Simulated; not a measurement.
# SnOYb3, PBEsol with spin-orbit coupling: a self-consistent calculation at fixed positions

Program: an electronic-structure code (development build), plane waves with its own PAW datasets. The cell is strained, with displaced atoms. It was generated, and needn't be a real material.

## Input

Lengths are in Å, energies in eV and positions fractional. Keys for the starting density, mixing and convergence are left out.

```yaml
crystal:
  lattice:
    - [5.038314, 0.048276, -0.024246]
    - [0.048276, 4.802976, -0.063659]
    - [-0.024246, -0.063659, 4.748412]
  atoms:
    - { symbol: Sn, position: [0.01506, 0.985363, 0.014295] }
    - { symbol: O, position: [0.498425, 0.503973, 0.487739] }
    - { symbol: Yb, position: [0.008314, 0.499978, 0.499108], spin: 1, spin_axis: [-0.00511, -0.0134, 0.9999] }
    - { symbol: Yb, position: [0.502841, 0.008002, 0.513123], spin: 1, spin_axis: [-0.00511, -0.0134, 0.9999] }
    - { symbol: Yb, position: [0.500037, 0.498577, 0.001073], spin: 1, spin_axis: [-0.00511, -0.0134, 0.9999] }
kpoints:
  mp_grid: { grid: [4, 4, 4], shift: [0.0, 0.5, 0.0] }
magnetization:
  noncollinear: true
  spin_orbit: true
scf:
  occupations: { method: fermi_dirac }
hamiltonian:
  pseudopotentials: { kind: paw_fr }
  xc: pbesol
basis:
  ecutwfc: 420
```

## Result

- Free energy: -47594.4748 eV per cell, -9518.8950 eV per atom (its zero depends on the PAW datasets)
- Energy extrapolated to zero smearing: -47594.3482 eV per cell
- Valence electrons: 92
- k-points at the start of the run: 64
- Spin: spinor wavefunctions, with every site's spin moment under 0.01 μB

Electrons near each atom are the smooth valence density's integral over a sphere (radii in Å: Sn 1.40, O 0.95, Yb 1.40). The spheres may overlap, only waves up to 11 Å⁻¹ are summed, and the values aren't ionic charges.

| Atom | Electrons |
|---|---|
| Sn 1 | 12.28 |
| O 2 | 5.63 |
| Yb 3 | 22.04 |
| Yb 4 | 22.09 |
| Yb 5 | 22.10 |

Long-wave Fourier components of the smooth valence density, as its integral over the cell times exp(-iG·r), in electrons:

| h k l | d, Å | Re | Im |
|---|---|---|---|
| 1 0 0 | 5.037 | -14.6 | -1.84 |
| 0 1 0 | 4.801 | -14.4 | -0.04 |
| 0 0 1 | 4.747 | -14.3 | 0.00 |
| 1 1 0 | 3.510 | -3.66 | 2.22 |
| 1 0 -1 | 3.471 | -3.76 | 1.69 |
| 1 -1 0 | 3.442 | -3.87 | -1.33 |
| 1 0 1 | 3.438 | -3.99 | -2.07 |
| 0 1 -1 | 3.421 | -3.93 | 0.21 |
| 0 1 1 | 3.332 | -3.63 | 2.64 |
| 1 1 -1 | 2.858 | 51.2 | 0.63 |
| 1 -1 1 | 2.803 | 50.3 | -4.34 |
| 1 1 1 | 2.788 | 50.2 | -4.02 |
| 1 -1 -1 | 2.770 | 50.0 | 0.30 |
| 2 0 0 | 2.519 | 54.6 | -3.27 |

This state isn't known to be the ground state.
